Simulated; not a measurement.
# K9Cl9, r2SCAN: a self-consistent calculation at fixed positions

Program: an electronic-structure code (development build), plane waves with its own PAW datasets. The cell is a slab in vacuum. It was generated, and needn't be a real material.

## Input

Lengths are in Å, energies in eV and positions fractional. Keys for the starting density, mixing and convergence are left out.

```yaml
crystal:
  lattice:
    - [4.642587, 0.0, 0.0]
    - [0.139466, -4.616203, 0.0]
    - [0.0, 0.0, 41.84854749]
  atoms:
    - { symbol: K, position: [0.238767, 0.710436, 0.2038646] }
    - { symbol: K, position: [0.709359, 0.266119, 0.27658722] }
    - { symbol: K, position: [0.195554, 0.822072, 0.34835417] }
    - { symbol: K, position: [0.663402, 0.218084, 0.42403852] }
    - { symbol: K, position: [0.181965, 0.825845, 0.5011137] }
    - { symbol: K, position: [0.614956, 0.287273, 0.57683274] }
    - { symbol: K, position: [0.144261, 0.905111, 0.64850872] }
    - { symbol: K, position: [0.598738, 0.31959, 0.72054203] }
    - { symbol: K, position: [0.058926, 0.803926, 0.79422407] }
    - { symbol: Cl, position: [0.770238, 0.276743, 0.20311338] }
    - { symbol: Cl, position: [0.209744, 0.724327, 0.27395656] }
    - { symbol: Cl, position: [0.656642, 0.244764, 0.34686956] }
    - { symbol: Cl, position: [0.162305, 0.804399, 0.4236465] }
    - { symbol: Cl, position: [0.676117, 0.27185, 0.49504957] }
    - { symbol: Cl, position: [0.111354, 0.791456, 0.57555539] }
    - { symbol: Cl, position: [0.608767, 0.314297, 0.64703443] }
    - { symbol: Cl, position: [0.069186, 0.79939, 0.71763845] }
    - { symbol: Cl, position: [0.576586, 0.318368, 0.79688662] }
kpoints:
  mp_grid: { grid: [4, 4, 1], shift: [0.0, 0.0, 0.0] }
magnetization:
  spin_polarized: false
scf:
  occupations: { method: fermi_dirac }
  lower_state_search: "off"
hamiltonian:
  pseudopotentials: { kind: paw }
  xc: r2scan
efield:
  axis: 3
  dipole_correction: true
basis:
  ecutwfc: 500
```

## Result

- Free energy: -23673.0155 eV per cell, -1315.1675 eV per atom (its zero depends on the PAW datasets)
- Energy extrapolated to zero smearing: -23673.0155 eV per cell
- Valence electrons: 144
- k-points at the start of the run: 10
- Spin: not polarised

Electrons near each atom are the smooth valence density's integral over a sphere (radii in Å: K 1.40, Cl 1.28). The spheres may overlap, only waves up to 11 Å⁻¹ are summed, and the values aren't ionic charges.

| Atom | Electrons |
|---|---|
| K 1 | 7.82 |
| K 2 | 7.83 |
| K 3 | 7.83 |
| K 4 | 7.83 |
| K 5 | 7.81 |
| K 6 | 7.82 |
| K 7 | 7.84 |
| K 8 | 7.82 |
| K 9 | 7.80 |
| Cl 10 | 6.22 |
| Cl 11 | 6.24 |
| Cl 12 | 6.24 |
| Cl 13 | 6.23 |
| Cl 14 | 6.22 |
| Cl 15 | 6.23 |
| Cl 16 | 6.25 |
| Cl 17 | 6.23 |
| Cl 18 | 6.21 |

Long-wave Fourier components of the smooth valence density, as its integral over the cell times exp(-iG·r), in electrons:

| h k l | d, Å | Re | Im |
|---|---|---|---|
| 0 0 1 | 41.849 | -59.5 | -0.50 |
| 0 0 2 | 20.924 | -31.9 | -1.13 |
| 0 0 3 | 13.950 | 1.86 | 1.34 |
| 0 0 4 | 10.462 | 15.7 | 1.02 |
| 0 0 5 | 8.370 | 13.4 | -2.28 |
| 0 0 6 | 6.975 | 0.35 | 1.55 |
| 0 0 7 | 5.978 | -11.6 | -1.12 |
| 0 0 8 | 5.231 | -12.7 | 2.07 |
| 0 0 9 | 4.650 | 0.51 | -2.52 |
| 1 0 0 | 4.641 | -0.32 | -1.07 |
| 0 1 0 | 4.616 | 6.51 | -2.63 |
| 1 0 1 | 4.612 | 0.78 | 1.35 |
| 1 0 -1 | 4.612 | 3.54 | 0.27 |
| 0 1 1 | 4.588 | -8.64 | 4.60 |

This state isn't known to be the ground state.
